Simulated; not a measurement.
# Sr2, r2SCANh: a self-consistent calculation at fixed positions

Program: an electronic-structure code (development build), plane waves with its own PAW datasets. The cell is a known structure type with other elements put in, at an estimated volume. It was generated, and needn't be a real material.

## Input

Lengths are in Å, energies in eV and positions fractional. Keys for the starting density, mixing and convergence are left out.

```yaml
crystal:
  lattice:
    - [1.927361, 3.338285, 0.0]
    - [-1.927361, 3.338285, 0.0]
    - [0.0, 0.0, 6.113479]
  atoms:
    - { symbol: Sr, position: [0.3333, 0.3334, 0.25] }
    - { symbol: Sr, position: [0.6666, 0.6667, 0.75] }
kpoints:
  mp_grid: { grid: [3, 3, 2], shift: [0, 0, 0] }
magnetization:
  spin_polarized: false
scf:
  occupations: { method: methfessel_paxton, width: 0.27 }
hamiltonian:
  pseudopotentials: { kind: paw }
  xc: r2scanh
basis:
  ecutwfc: 500
```

## Result

The hybrid ran on the mesh above. Its free energy and density were then corrected to a 5×5×3 mesh, by adding the change that an r2SCAN run showed between the two meshes.

- Free energy: -7109.2540 eV per cell, -3554.6270 eV per atom (its zero depends on the PAW datasets)
- Valence electrons: 20
- k-points at the start of the run: 8
- Spin: not polarised

Electrons near each atom are the smooth valence density's integral over a sphere (radii in Å: Sr 1.40). The spheres may overlap, only waves up to 11 Å⁻¹ are summed, and the values aren't ionic charges.

| Atom | Electrons |
|---|---|
| Sr 1 | 8.06 |
| Sr 2 | 8.06 |

Long-wave Fourier components of the smooth valence density, as its integral over the cell times exp(-iG·r), in electrons:

| h k l | d, Å | Re | Im |
|---|---|---|---|
| 0 1 0 | 3.338 | -5.02 | 0.00 |
| 1 0 0 | 3.338 | -5.02 | 0.00 |
| 1 1 0 | 3.338 | -5.01 | 0.00 |
| 0 0 2 | 3.057 | -9.45 | 0.00 |
| 0 1 1 | 2.930 | -7.71 | 0.00 |
| 0 1 -1 | 2.930 | 7.71 | 0.00 |
| 1 0 1 | 2.930 | -7.71 | 0.00 |
| 1 0 -1 | 2.930 | 7.71 | 0.00 |
| 1 1 1 | 2.930 | 7.71 | 0.00 |
| 1 1 -1 | 2.930 | -7.71 | 0.00 |
| 0 1 2 | 2.254 | 3.05 | 0.00 |
| 0 1 -2 | 2.254 | 3.05 | 0.00 |
| 1 0 2 | 2.254 | 3.05 | 0.00 |
| 1 0 -2 | 2.254 | 3.05 | 0.00 |

This state isn't known to be the ground state.
